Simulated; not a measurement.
# O8Cd4Sn2, r2SCAN: a self-consistent calculation at fixed positions

Program: an electronic-structure code (development build), plane waves with its own PAW datasets. The cell is strained, with displaced atoms. It was generated, and needn't be a real material.

## Input

Lengths are in Å, energies in eV and positions fractional. Keys for the starting density, mixing and convergence are left out.

```yaml
crystal:
  lattice:
    - [5.399706, -0.055326, -0.189325]
    - [-0.098641, 10.039397, 0.33944]
    - [-0.109, 0.109611, 2.967105]
  atoms:
    - { symbol: O, position: [0.358494, 0.308611, 0.980361] }
    - { symbol: O, position: [0.631637, 0.69756, 0.010037] }
    - { symbol: O, position: [0.845566, 0.196756, 0.012847] }
    - { symbol: O, position: [0.143439, 0.810867, 0.969977] }
    - { symbol: Cd, position: [0.052436, 0.309115, 0.477386] }
    - { symbol: Cd, position: [0.963897, 0.685991, 0.498348] }
    - { symbol: Cd, position: [0.555945, 0.183179, 0.501122] }
    - { symbol: Cd, position: [0.435957, 0.818415, 0.498159] }
    - { symbol: Sn, position: [0.001692, 0.98614, 0.011367] }
    - { symbol: Sn, position: [0.491281, 0.513035, 0.979827] }
    - { symbol: O, position: [0.219867, 0.044918, 0.497259] }
    - { symbol: O, position: [0.790477, 0.95816, 0.505976] }
    - { symbol: O, position: [0.732555, 0.4528, 0.498454] }
    - { symbol: O, position: [0.291441, 0.551465, 0.513216] }
kpoints:
  mp_grid: { grid: [4, 2, 6], shift: [0.5, 0.0, 0.0] }
magnetization:
  spin_polarized: false
scf:
  occupations: { method: gaussian, width: 0.0377 }
  lower_state_search: "off"
hamiltonian:
  pseudopotentials: { kind: paw }
  xc: r2scan
basis:
  ecutwfc: 500
```

## Result

- Free energy: -49694.7351 eV per cell, -3549.6239 eV per atom (its zero depends on the PAW datasets)
- Energy extrapolated to zero smearing: -49694.7351 eV per cell
- Valence electrons: 156
- k-points at the start of the run: 24
- Spin: not polarised

Electrons near each atom are the smooth valence density's integral over a sphere (radii in Å: O 0.95, Cd 1.40, Sn 1.40). The spheres may overlap, only waves up to 11 Å⁻¹ are summed, and the values aren't ionic charges.

| Atom | Electrons |
|---|---|
| O 1 | 5.76 |
| O 2 | 5.81 |
| O 3 | 5.79 |
| O 4 | 5.89 |
| Cd 5 | 18.95 |
| Cd 6 | 18.89 |
| Cd 7 | 18.95 |
| Cd 8 | 18.96 |
| Sn 9 | 13.47 |
| Sn 10 | 13.48 |
| O 11 | 5.84 |
| O 12 | 5.93 |
| O 13 | 5.75 |
| O 14 | 5.99 |

Long-wave Fourier components of the smooth valence density, as the integral over the cell of the density times exp(-iG·r), in electrons:

| h k l | d, Å | Re | Im |
|---|---|---|---|
| 0 1 0 | 10.019 | 1.54 | 1.81 |
| 1 0 0 | 5.389 | 0.78 | -3.11 |
| 0 2 0 | 5.010 | -23.4 | -0.10 |
| 1 -1 0 | 4.778 | 1.83 | 0.05 |
| 1 1 0 | 4.714 | 8.99 | 0.79 |
| 1 -2 0 | 3.699 | -14.7 | -2.32 |
| 1 2 0 | 3.640 | 12.2 | 4.09 |
| 0 3 0 | 3.340 | -0.49 | 6.18 |
| 0 0 1 | 2.956 | -37.7 | -0.48 |
| 0 1 1 | 2.890 | -2.95 | 0.31 |
| 1 -3 0 | 2.860 | 53.0 | -1.43 |
| 1 3 0 | 2.818 | 54.1 | 0.23 |
| 0 1 -1 | 2.783 | 0.93 | 2.18 |
| 2 0 0 | 2.694 | 34.8 | 0.83 |

This state isn't known to be the ground state.
